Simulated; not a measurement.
# Fe2Cr4S7, PBE: a self-consistent calculation at fixed positions

Program: an electronic-structure code (development build), plane waves with its own PAW datasets. The cell is a crystal's, with a point defect. It was generated, and needn't be a real material.

## Input

Lengths are in Å, energies in eV and positions fractional. Keys for the starting density, mixing and convergence are left out.

```yaml
crystal:
  lattice:
    - [-0.239891, 5.180381, 5.298342]
    - [4.890046, -0.043636, 5.102087]
    - [4.794585, 4.888665, 0.051825]
  atoms:
    - { symbol: Fe, position: [0.987025, 0.011532, 0.001143], spin: 4.0 }
    - { symbol: Fe, position: [0.240898, 0.237686, 0.277706], spin: 4.0 }
    - { symbol: Cr, position: [0.629337, 0.626466, 0.623056], spin: -3.0 }
    - { symbol: Cr, position: [0.126674, 0.628394, 0.632196], spin: -3.0 }
    - { symbol: Cr, position: [0.616537, 0.631543, 0.132825], spin: -3.0 }
    - { symbol: Cr, position: [0.61983, 0.135715, 0.621993], spin: -3.0 }
    - { symbol: S, position: [0.370553, 0.3971, 0.369644] }
    - { symbol: S, position: [0.390385, 0.388288, 0.836931] }
    - { symbol: S, position: [0.858465, 0.402112, 0.88724] }
    - { symbol: S, position: [0.857051, 0.387929, 0.368774] }
    - { symbol: S, position: [0.860261, 0.862139, 0.866782] }
    - { symbol: S, position: [0.372913, 0.842075, 0.377103] }
    - { symbol: S, position: [0.880997, 0.852555, 0.395454] }
kpoints:
  mp_grid: { grid: [3, 3, 3], shift: [0.5, 0.0, 0.0] }
magnetization:
  spin_polarized: true
scf:
  occupations: { method: fermi_dirac }
hamiltonian:
  pseudopotentials: { kind: paw }
  xc: pbe
basis:
  ecutwfc: 420
```

## Result

- Free energy: -28791.1076 eV per cell, -2214.7006 eV per atom (its zero depends on the PAW datasets)
- Energy extrapolated to zero smearing: -28790.9675 eV per cell
- Valence electrons: 130
- k-points at the start of the run: 14
- Spin: collinear
- Total spin moment of the cell: about -6.0 μB

Electrons near each atom are the smooth valence density's integral over a sphere (radii in Å: Fe 1.40, Cr 1.40, S 1.32). The spheres may overlap, only waves up to 11 Å⁻¹ are summed, and the values aren't ionic charges. The spin moments are the program's own, from other spheres that don't overlap.

| Atom | Electrons | Spin moment, μB |
|---|---|---|
| Fe 1 | 15.35 | 2.93 |
| Fe 2 | 15.45 | 2.96 |
| Cr 3 | 13.09 | -3.04 |
| Cr 4 | 13.35 | -2.63 |
| Cr 5 | 13.35 | -2.74 |
| Cr 6 | 13.13 | -2.94 |
| S 7 | 5.45 | 0.10 |
| S 8 | 5.43 | 0.11 |
| S 9 | 5.44 | 0.10 |
| S 10 | 5.38 | 0.13 |
| S 11 | 5.44 | 0.12 |
| S 12 | 5.50 | 0.09 |
| S 13 | 5.43 | 0.11 |

Long-wave Fourier components of the smooth valence density, as its integral over the cell times exp(-iG·r), in electrons:

| h k l | d, Å | Re | Im |
|---|---|---|---|
| 1 0 0 | 6.126 | -0.54 | 8.39 |
| 0 1 0 | 5.825 | -8.57 | 1.64 |
| 1 1 1 | 5.744 | -9.43 | -1.44 |
| 0 0 1 | 5.671 | -10.3 | 0.17 |
| 1 1 0 | 5.168 | 1.55 | 2.92 |
| 1 0 1 | 5.044 | 0.61 | 7.36 |
| 0 1 1 | 4.953 | 1.52 | -4.20 |
| 2 1 1 | 3.698 | 28.7 | 1.79 |
| 1 -1 0 | 3.656 | 28.4 | 0.32 |
| 1 0 -1 | 3.623 | 28.1 | 3.69 |
| 1 2 1 | 3.530 | 21.7 | -1.39 |
| 0 1 -1 | 3.528 | 21.1 | 2.00 |
| 1 1 2 | 3.423 | 20.8 | -3.83 |
| 2 1 0 | 3.183 | 23.9 | 22.5 |

This state isn't known to be the ground state.
